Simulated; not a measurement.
# Se4Pd4, r2SCAN: a self-consistent calculation at fixed positions

Program: an electronic-structure code (development build), plane waves with its own PAW datasets. The cell is a slab in vacuum. It was generated, and needn't be a real material.

## Input

Lengths are in Å, energies in eV and positions fractional. Keys for the starting density, mixing and convergence are left out.

```yaml
crystal:
  lattice:
    - [5.453572, 0.0, 0.0]
    - [0.212369, 3.738005, 0.0]
    - [0.0, 0.0, 17.515618]
  atoms:
    - { symbol: Se, position: [0.252511, 0.399598, 0.030605] }
    - { symbol: Se, position: [0.215469, 0.876818, 0.212011] }
    - { symbol: Se, position: [0.761079, 0.895933, 0.091974] }
    - { symbol: Se, position: [0.715307, 0.404717, 0.283962] }
    - { symbol: Pd, position: [0.972972, 0.404426, 0.153305] }
    - { symbol: Pd, position: [0.968086, 0.884692, 0.332031] }
    - { symbol: Pd, position: [0.490777, 0.410919, 0.150363] }
    - { symbol: Pd, position: [0.487216, 0.881669, 0.334185] }
kpoints:
  mp_grid: { grid: [4, 5, 1], shift: [0.5, 0.0, 0.0] }
magnetization:
  spin_polarized: false
scf:
  occupations: { method: gaussian, width: 0.1197 }
  lower_state_search: "off"
hamiltonian:
  pseudopotentials: { kind: paw }
  xc: r2scan
basis:
  ecutwfc: 500
```

## Result

- Free energy: -49854.5591 eV per cell, -6231.8199 eV per atom (its zero depends on the PAW datasets)
- Energy extrapolated to zero smearing: -49854.5454 eV per cell
- Valence electrons: 136
- k-points at the start of the run: 10
- Spin: not polarised

Electrons near each atom are the smooth valence density's integral over a sphere (radii in Å: Se 1.40, Pd 1.40). The spheres may overlap, only waves up to 11 Å⁻¹ are summed, and the values aren't ionic charges.

| Atom | Electrons |
|---|---|
| Se 1 | 14.80 |
| Se 2 | 15.25 |
| Se 3 | 15.08 |
| Se 4 | 15.35 |
| Pd 5 | 17.60 |
| Pd 6 | 17.36 |
| Pd 7 | 17.48 |
| Pd 8 | 17.40 |

Long-wave Fourier components of the smooth valence density, as the integral over the cell of the density times exp(-iG·r), in electrons:

| h k l | d, Å | Re | Im |
|---|---|---|---|
| 0 0 1 | 17.516 | 32.0 | -102 |
| 0 0 2 | 8.758 | -35.4 | -22.9 |
| 0 0 3 | 5.838 | 10.2 | -8.22 |
| 1 0 0 | 5.445 | 0.26 | 3.52 |
| 1 0 1 | 5.199 | 9.83 | -8.33 |
| 1 0 -1 | 5.199 | -6.07 | -7.69 |
| 1 0 2 | 4.624 | -4.61 | -12.1 |
| 1 0 -2 | 4.624 | 3.79 | -5.50 |
| 0 0 4 | 4.379 | -20.1 | -25.2 |
| 1 0 3 | 3.982 | 1.19 | 3.42 |
| 1 0 -3 | 3.982 | -9.13 | 2.48 |
| 0 1 0 | 3.738 | -3.91 | 5.29 |
| 0 1 1 | 3.656 | -12.1 | -15.6 |
| 0 1 -1 | 3.656 | -27.8 | -13.5 |

This state isn't known to be the ground state.
